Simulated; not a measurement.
# In6S8, a composed functional: a self-consistent calculation at fixed positions

Program: an electronic-structure code (development build), plane waves with its own PAW datasets. The cell matches entry 1538057 of the Crystallography Open Database, at 1.020 times its volume per atom.

## Input

Lengths are in Å, energies in eV and positions fractional. Keys for the starting density, mixing and convergence are left out.

```yaml
crystal:
  lattice:
    - [0.0, 5.396668, 5.396668]
    - [5.396668, 0.0, 5.396668]
    - [5.396668, 5.396668, 0.0]
  atoms:
    - { symbol: In, position: [0.0, 0.0, 0.0] }
    - { symbol: In, position: [0.25, 0.25, 0.25] }
    - { symbol: In, position: [0.625, 0.625, 0.625] }
    - { symbol: In, position: [0.125, 0.625, 0.625] }
    - { symbol: In, position: [0.625, 0.625, 0.125] }
    - { symbol: In, position: [0.625, 0.125, 0.625] }
    - { symbol: S, position: [0.386, 0.386, 0.386] }
    - { symbol: S, position: [0.408, 0.864, 0.864] }
    - { symbol: S, position: [0.386, 0.386, 0.842] }
    - { symbol: S, position: [0.864, 0.408, 0.864] }
    - { symbol: S, position: [0.842, 0.386, 0.386] }
    - { symbol: S, position: [0.864, 0.864, 0.864] }
    - { symbol: S, position: [0.386, 0.842, 0.386] }
    - { symbol: S, position: [0.864, 0.864, 0.408] }
kpoints:
  mp_grid: { grid: [3, 3, 3], shift: [0.0, 0.0, 0.0] }
magnetization:
  spin_polarized: false
scf:
  occupations: { method: fermi_dirac }
  lower_state_search: "off"
hamiltonian:
  pseudopotentials: { kind: paw }
  xc: { exchange: { slater: 0.12, pbe: 0.88 }, correlation: lyp }
basis:
  ecutwfc: 420
```

## Result

- Free energy: -40608.6509 eV per cell, -2900.6179 eV per atom (its zero depends on the PAW datasets)
- Energy extrapolated to zero smearing: -40608.5740 eV per cell
- Valence electrons: 126
- k-points at the start of the run: 4
- Spin: not polarised

Electrons near each atom are the smooth valence density's integral over a sphere (radii in Å: In 1.40, S 1.32). The spheres may overlap, only waves up to 11 Å⁻¹ are summed, and the values aren't ionic charges.

| Atom | Electrons |
|---|---|
| In 1 | 11.50 |
| In 2 | 11.50 |
| In 3 | 11.53 |
| In 4 | 11.53 |
| In 5 | 11.53 |
| In 6 | 11.53 |
| S 7 | 5.41 |
| S 8 | 5.41 |
| S 9 | 5.41 |
| S 10 | 5.41 |
| S 11 | 5.41 |
| S 12 | 5.41 |
| S 13 | 5.41 |
| S 14 | 5.41 |

Long-wave Fourier components of the smooth valence density, as its integral over the cell times exp(-iG·r), in electrons:

| h k l | d, Å | Re | Im |
|---|---|---|---|
| 0 1 0 | 6.231 | -7.51 | 7.51 |
| 1 0 0 | 6.231 | -7.51 | 7.51 |
| 1 1 1 | 6.231 | -7.51 | -7.51 |
| 0 0 1 | 6.231 | -7.51 | 7.51 |
| 1 1 2 | 3.816 | 18.4 | 0.00 |
| 1 2 1 | 3.816 | 18.4 | 0.00 |
| 1 -1 0 | 3.816 | 18.4 | 0.00 |
| 2 1 1 | 3.816 | 18.4 | 0.00 |
| 0 1 -1 | 3.816 | 18.4 | 0.00 |
| 1 0 -1 | 3.816 | 18.4 | 0.00 |
| 0 2 1 | 3.254 | 18.8 | 18.8 |
| 2 0 1 | 3.254 | 18.8 | 18.8 |
| 1 2 2 | 3.254 | 18.8 | -18.8 |
| 2 1 2 | 3.254 | 18.8 | -18.8 |

This state isn't known to be the ground state.
